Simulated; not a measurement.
# Bi2Se4Sn, a composed functional: a self-consistent calculation at fixed positions

Program: an electronic-structure code (development build), plane waves with its own PAW datasets. The cell is a known structure type with other elements put in, then strained and with its atoms displaced. It was generated, and needn't be a real material.

## Input

Lengths are in Å, energies in eV and positions fractional. Keys for the starting density, mixing and convergence are left out.

```yaml
crystal:
  lattice:
    - [0.063728, 5.794346, 0.048724]
    - [5.775777, 0.063728, -0.077234]
    - [2.997007, 2.8803, -5.582242]
  atoms:
    - { symbol: Bi, position: [0.497363, 0.511872, 0.005263] }
    - { symbol: Bi, position: [0.282399, 0.765293, 0.504311] }
    - { symbol: Se, position: [0.954249, 0.340764, 0.758191] }
    - { symbol: Se, position: [0.704279, 0.627465, 0.248868] }
    - { symbol: Se, position: [0.39864, 0.920295, 0.760824] }
    - { symbol: Se, position: [0.077843, 0.105559, 0.215651] }
    - { symbol: Sn, position: [0.672691, 0.249363, 0.528175] }
kpoints:
  mp_grid: { grid: [4, 4, 3], shift: [0.5, 0.5, 0.0] }
magnetization:
  spin_polarized: false
scf:
  occupations: { method: gaussian, width: 0.1697 }
  lower_state_search: "off"
hamiltonian:
  pseudopotentials: { kind: paw }
  xc:
    exchange: { pbe: { weight: 1.0, kappa: 1.251, mu: 0.1799 } }
    correlation: { pbe: { weight: 1.0, beta: 0.0527 } }
basis:
  ecutwfc: 420
```

## Result

- Free energy: -52507.6787 eV per cell, -7501.0970 eV per atom (its zero depends on the PAW datasets)
- Energy extrapolated to zero smearing: -52507.6565 eV per cell
- Valence electrons: 108
- k-points at the start of the run: 24
- Spin: not polarised

Electrons near each atom are the smooth valence density's integral over a sphere (radii in Å: Bi 1.40, Se 1.40, Sn 1.40). The spheres may overlap, only waves up to 11 Å⁻¹ are summed, and the values aren't ionic charges.

| Atom | Electrons |
|---|---|
| Bi 1 | 12.88 |
| Bi 2 | 12.95 |
| Se 3 | 15.02 |
| Se 4 | 15.44 |
| Se 5 | 15.86 |
| Se 6 | 14.96 |
| Sn 7 | 13.13 |

Long-wave Fourier components of the smooth valence density, as the integral over the cell of the density times exp(-iG·r), in electrons:

| h k l | d, Å | Re | Im |
|---|---|---|---|
| 0 0 1 | 5.566 | -6.58 | 2.20 |
| 0 1 1 | 5.184 | -1.71 | 2.37 |
| 1 0 0 | 5.176 | -8.69 | 0.77 |
| 1 0 1 | 5.102 | 8.10 | -6.72 |
| 0 1 0 | 5.068 | -4.47 | -2.47 |
| 1 1 1 | 4.136 | -7.31 | -12.5 |
| 1 -1 0 | 4.044 | -7.26 | 0.29 |
| 1 1 2 | 3.331 | 33.0 | 35.4 |
| 1 -1 -1 | 3.322 | 35.0 | 48.1 |
| 1 1 0 | 3.308 | 15.6 | -41.3 |
| 1 -1 1 | 3.224 | 17.0 | -38.4 |
| 0 1 2 | 3.161 | -16.4 | 0.81 |
| 1 0 -1 | 3.150 | -8.67 | 4.53 |
| 1 0 2 | 3.100 | -20.2 | -5.85 |

This state isn't known to be the ground state.
